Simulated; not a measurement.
# Bi4Zr2H6, r2SCAN: a self-consistent calculation at fixed positions

Program: an electronic-structure code (development build), plane waves with its own PAW datasets. The cell is a known structure type with other elements put in, then strained and with its atoms displaced. It was generated, and needn't be a real material.

## Input

Lengths are in Å, energies in eV and positions fractional. Keys for the starting density, mixing and convergence are left out.

```yaml
crystal:
  lattice:
    - [7.174501, 0.00152, 0.013418]
    - [0.000723, 3.403945, 0.004222]
    - [-1.194481, 0.011168, 9.229605]
  atoms:
    - { symbol: Bi, position: [0.059395, 0.241171, 0.665424] }
    - { symbol: Bi, position: [0.914285, 0.71094, 0.346715] }
    - { symbol: Bi, position: [0.751211, 0.311297, 0.999169] }
    - { symbol: Bi, position: [0.277259, 0.76314, 0.995899] }
    - { symbol: Zr, position: [0.378237, 0.244969, 0.325603] }
    - { symbol: Zr, position: [0.60898, 0.720098, 0.662622] }
    - { symbol: H, position: [0.159172, 0.193889, 0.200788] }
    - { symbol: H, position: [0.872569, 0.699409, 0.805479] }
    - { symbol: H, position: [0.489207, 0.21703, 0.812437] }
    - { symbol: H, position: [0.537959, 0.743701, 0.210234] }
    - { symbol: H, position: [0.705366, 0.300218, 0.514279] }
    - { symbol: H, position: [0.320795, 0.737395, 0.499439] }
kpoints:
  mp_grid: { grid: [3, 5, 2], shift: [0.0, 0.0, 0.5] }
magnetization:
  spin_polarized: false
scf:
  occupations: { method: methfessel_paxton, width: 0.0102 }
  lower_state_search: "off"
hamiltonian:
  pseudopotentials: { kind: paw }
  xc: r2scan
basis:
  ecutwfc: 500
```

## Result

- Free energy: -58125.9162 eV per cell, -4843.8264 eV per atom (its zero depends on the PAW datasets)
- Energy extrapolated to zero smearing: -58125.9163 eV per cell
- Valence electrons: 90
- k-points at the start of the run: 15
- Spin: not polarised

Electrons near each atom are the smooth valence density's integral over a sphere (radii in Å: Bi 1.40, Zr 1.40, H 0.66). The spheres may overlap, only waves up to 11 Å⁻¹ are summed, and the values aren't ionic charges.

| Atom | Electrons |
|---|---|
| Bi 1 | 12.68 |
| Bi 2 | 12.68 |
| Bi 3 | 12.66 |
| Bi 4 | 12.66 |
| Zr 5 | 9.78 |
| Zr 6 | 9.71 |
| H 7 | 0.67 |
| H 8 | 0.59 |
| H 9 | 0.57 |
| H 10 | 0.58 |
| H 11 | 0.59 |
| H 12 | 0.59 |

Long-wave Fourier components of the smooth valence density, as its integral over the cell times exp(-iG·r), in electrons:

| h k l | d, Å | Re | Im |
|---|---|---|---|
| 0 0 1 | 9.232 | 1.36 | 0.61 |
| 1 0 0 | 7.117 | 4.63 | 1.58 |
| 1 0 -1 | 6.016 | -3.43 | -2.42 |
| 1 0 1 | 5.320 | -9.03 | -0.25 |
| 0 0 2 | 4.616 | 3.01 | 0.80 |
| 1 0 -2 | 4.118 | -4.04 | 0.52 |
| 1 0 2 | 3.667 | -3.00 | 1.54 |
| 2 0 0 | 3.558 | -5.18 | 5.21 |
| 2 0 -1 | 3.471 | -44.5 | -1.22 |
| 0 1 0 | 3.404 | -5.49 | 0.29 |
| 0 1 1 | 3.196 | 2.54 | 0.33 |
| 0 1 -1 | 3.191 | -3.85 | -0.87 |
| 2 0 1 | 3.188 | -1.17 | 4.63 |
| 0 0 3 | 3.077 | 40.2 | 0.83 |

This state isn't known to be the ground state.
